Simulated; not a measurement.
# Pd3Ce, a composed functional: a self-consistent calculation at fixed positions

Program: an electronic-structure code (development build), plane waves with its own PAW datasets. The cell is a known structure type with other elements put in, at an estimated volume. It was generated, and needn't be a real material.

## Input

Lengths are in Å, energies in eV and positions fractional. Keys for the starting density, mixing and convergence are left out.

```yaml
crystal:
  lattice:
    - [4.250028, 0.0, 0.0]
    - [0.0, 4.250028, 0.0]
    - [0.0, 0.0, 4.250028]
  atoms:
    - { symbol: Pd, position: [0.0, 0.5, 0.5] }
    - { symbol: Pd, position: [0.5, 0.0, 0.5] }
    - { symbol: Pd, position: [0.5, 0.5, 0.0] }
    - { symbol: Ce, position: [0.0, 0.0, 0.0] }
kpoints:
  mp_grid: { grid: [4, 4, 4], shift: [0.0, 0.0, 0.0] }
magnetization:
  spin_polarized: false
scf:
  occupations: { method: fermi_dirac }
  lower_state_search: "off"
hamiltonian:
  pseudopotentials: { kind: paw }
  xc: { exchange: { slater: 0.16, rpw86: 0.84 }, correlation: lyp }
basis:
  ecutwfc: 420
```

## Result

- Free energy: -27518.9973 eV per cell, -6879.7493 eV per atom (its zero depends on the PAW datasets)
- Energy extrapolated to zero smearing: -27518.9061 eV per cell
- Valence electrons: 66
- k-points at the start of the run: 10
- Spin: not polarised

Electrons near each atom are the smooth valence density's integral over a sphere (radii in Å: Pd 1.40, Ce 1.40). The spheres may overlap, only waves up to 11 Å⁻¹ are summed, and the values aren't ionic charges.

| Atom | Electrons |
|---|---|
| Pd 1 | 17.27 |
| Pd 2 | 17.27 |
| Pd 3 | 17.27 |
| Ce 4 | 9.42 |

Long-wave Fourier components of the smooth valence density, as its integral over the cell times exp(-iG·r), in electrons:

| h k l | d, Å | Re | Im |
|---|---|---|---|
| 0 0 1 | 4.250 | -7.25 | 0.00 |
| 0 1 0 | 4.250 | -7.25 | 0.00 |
| 1 0 0 | 4.250 | -7.25 | 0.00 |
| 0 1 1 | 3.005 | -7.11 | 0.00 |
| 0 1 -1 | 3.005 | -7.11 | 0.00 |
| 1 0 1 | 3.005 | -7.11 | 0.00 |
| 1 0 -1 | 3.005 | -7.11 | 0.00 |
| 1 1 0 | 3.005 | -7.11 | 0.00 |
| 1 -1 0 | 3.005 | -7.11 | 0.00 |
| 1 1 1 | 2.454 | 31.9 | 0.00 |
| 1 1 -1 | 2.454 | 31.9 | 0.00 |
| 1 -1 1 | 2.454 | 31.9 | 0.00 |
| 1 -1 -1 | 2.454 | 31.9 | 0.00 |
| 0 0 2 | 2.125 | 26.1 | 0.00 |

This state isn't known to be the ground state.
